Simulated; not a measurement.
# Au6Sb2, PBE with spin-orbit coupling: a self-consistent calculation at fixed positions

Program: an electronic-structure code (development build), plane waves with its own PAW datasets. The cell is a known structure type with other elements put in, then strained and with its atoms displaced. It was generated, and needn't be a real material.

## Input

Lengths are in Å, energies in eV and positions fractional. Keys for the starting density, mixing and convergence are left out.

```yaml
crystal:
  lattice:
    - [5.904163, -0.028741, -0.035796]
    - [-0.023262, 4.809328, -0.014501]
    - [-0.031548, -0.01579, 5.270495]
  atoms:
    - { symbol: Au, position: [0.012085, 0.472905, 0.679969] }
    - { symbol: Au, position: [0.528086, 0.008441, 0.359556] }
    - { symbol: Sb, position: [0.980109, 0.088813, 0.361552] }
    - { symbol: Sb, position: [0.519472, 0.516438, 0.611867] }
    - { symbol: Au, position: [0.26448, 0.005778, 0.804655] }
    - { symbol: Au, position: [0.733853, 0.998426, 0.832318] }
    - { symbol: Au, position: [0.742236, 0.47201, 0.170666] }
    - { symbol: Au, position: [0.24426, 0.552903, 0.14028] }
kpoints:
  mp_grid: { grid: [3, 4, 4], shift: [0.5, 0.5, 0.5] }
magnetization:
  noncollinear: true
  spin_orbit: true
scf:
  occupations: { method: fermi_dirac, width: 0.0565 }
hamiltonian:
  pseudopotentials: { kind: paw_fr }
  xc: pbe
basis:
  ecutwfc: 420
```

## Result

- Free energy: -92092.3797 eV per cell, -11511.5475 eV per atom (its zero depends on the PAW datasets)
- Energy extrapolated to zero smearing: -92092.3613 eV per cell
- Valence electrons: 144
- k-points at the start of the run: 24
- Spin: spinor wavefunctions, with every site's spin moment under 0.01 μB

Electrons near each atom are the smooth valence density's integral over a sphere (radii in Å: Au 1.40, Sb 1.40). The spheres may overlap, only waves up to 11 Å⁻¹ are summed, and the values aren't ionic charges.

| Atom | Electrons |
|---|---|
| Au 1 | 17.97 |
| Au 2 | 18.00 |
| Sb 3 | 13.29 |
| Sb 4 | 13.17 |
| Au 5 | 17.87 |
| Au 6 | 17.89 |
| Au 7 | 17.99 |
| Au 8 | 17.81 |

Long-wave Fourier components of the smooth valence density, as its integral over the cell times exp(-iG·r), in electrons:

| h k l | d, Å | Re | Im |
|---|---|---|---|
| 1 0 0 | 5.904 | -3.16 | 4.72 |
| 0 0 1 | 5.270 | -3.00 | 3.26 |
| 0 1 0 | 4.809 | -0.43 | -6.53 |
| 1 0 -1 | 3.955 | -2.68 | -9.36 |
| 1 0 1 | 3.908 | 8.47 | 3.28 |
| 1 -1 0 | 3.747 | -17.3 | 10.5 |
| 1 1 0 | 3.711 | -3.74 | -4.99 |
| 0 1 -1 | 3.563 | -2.38 | -4.72 |
| 0 1 1 | 3.542 | -5.48 | 15.9 |
| 1 -1 -1 | 3.058 | -5.14 | -4.65 |
| 1 1 -1 | 3.052 | 1.81 | 16.2 |
| 1 -1 1 | 3.049 | -1.08 | -0.17 |
| 1 1 1 | 3.017 | 3.76 | -3.59 |
| 2 0 0 | 2.952 | -6.47 | -7.89 |

This state isn't known to be the ground state.
